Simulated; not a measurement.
# Sr2Mo2O8F, PBE +U: a self-consistent calculation at fixed positions

Program: an electronic-structure code (development build), plane waves with its own PAW datasets. The cell is a crystal's, with a point defect. It was generated, and needn't be a real material.

## Input

Lengths are in Å, energies in eV and positions fractional. Keys for the starting density, mixing and convergence are left out.

```yaml
crystal:
  lattice:
    - [0.035007, 5.544976, -0.043788]
    - [5.49568, 0.035007, 0.087031]
    - [2.668347, 2.838794, -6.000575]
  atoms:
    - { symbol: Sr, position: [0.883683, 0.61637, 0.749385] }
    - { symbol: Sr, position: [0.127793, 0.377015, 0.246099] }
    - { symbol: Mo, position: [0.367303, 0.125393, 0.752838] }
    - { symbol: Mo, position: [0.637207, 0.88374, 0.234899] }
    - { symbol: O, position: [0.155389, 0.261935, 0.925625] }
    - { symbol: O, position: [0.781957, 0.914315, 0.419874] }
    - { symbol: O, position: [0.428491, 0.807303, 0.904504] }
    - { symbol: O, position: [0.317058, 0.659881, 0.41744] }
    - { symbol: O, position: [0.84743, 0.707983, 0.094745] }
    - { symbol: O, position: [0.220035, 0.084778, 0.580148] }
    - { symbol: O, position: [0.564789, 0.193227, 0.088244] }
    - { symbol: O, position: [0.685689, 0.344034, 0.589192] }
    - { symbol: F, position: [0.179536, 0.912134, 0.152904] }
kpoints:
  mp_grid: { grid: [4, 4, 3], shift: [0.0, 0.5, 0.5] }
magnetization:
  spin_polarized: false
scf:
  occupations: { method: fermi_dirac, width: 0.0148 }
  lower_state_search: "off"
hamiltonian:
  pseudopotentials: { kind: paw }
  xc: pbe
  hubbard:
    projectors: all-electron-ortho-atomic
    sites: [{ species: Mo, l: d, u_eff: 2.18 }]
basis:
  ecutwfc: 420
```

## Result

- Free energy: -22349.0395 eV per cell, -1719.1569 eV per atom (its zero depends on the PAW datasets)
- Energy extrapolated to zero smearing: -22349.0372 eV per cell
- Valence electrons: 103
- k-points at the start of the run: 24
- Spin: not polarised

Electrons near each atom are the smooth valence density's integral over a sphere (radii in Å: Sr 1.40, Mo 1.40, O 0.95, F 0.96). The spheres may overlap, only waves up to 11 Å⁻¹ are summed, and the values aren't ionic charges.

| Atom | Electrons |
|---|---|
| Sr 1 | 8.00 |
| Sr 2 | 8.02 |
| Mo 3 | 14.25 |
| Mo 4 | 14.03 |
| O 5 | 5.81 |
| O 6 | 5.63 |
| O 7 | 5.68 |
| O 8 | 5.66 |
| O 9 | 5.78 |
| O 10 | 5.70 |
| O 11 | 5.74 |
| O 12 | 5.70 |
| F 13 | 6.64 |

Eigenvalues of the Hubbard occupation matrices (for one spin):

- Mo 3 4d: 0.38 0.40 0.40 0.41 0.42
- Mo 4 4d: 0.39 0.39 0.41 0.41 0.42

Long-wave Fourier components of the smooth valence density, as its integral over the cell times exp(-iG·r), in electrons:

| h k l | d, Å | Re | Im |
|---|---|---|---|
| 0 0 1 | 6.019 | 4.76 | -5.62 |
| 1 0 1 | 5.067 | 8.24 | -5.97 |
| 0 1 0 | 5.059 | 16.0 | 2.61 |
| 1 0 0 | 5.005 | -7.19 | -6.24 |
| 0 1 1 | 4.938 | 17.4 | -3.03 |
| 1 1 1 | 3.928 | 1.04 | -5.55 |
| 1 -1 0 | 3.877 | 0.65 | -7.06 |
| 1 -1 1 | 3.311 | 21.2 | -3.28 |
| 1 1 0 | 3.307 | -23.5 | -3.15 |
| 0 1 -1 | 3.291 | -10.8 | 5.23 |
| 1 0 2 | 3.276 | 7.24 | -1.17 |
| 1 1 2 | 3.272 | 23.9 | -2.27 |
| 1 0 -1 | 3.226 | -6.85 | -0.41 |
| 1 -1 -1 | 3.210 | -22.9 | -2.93 |

This state isn't known to be the ground state.
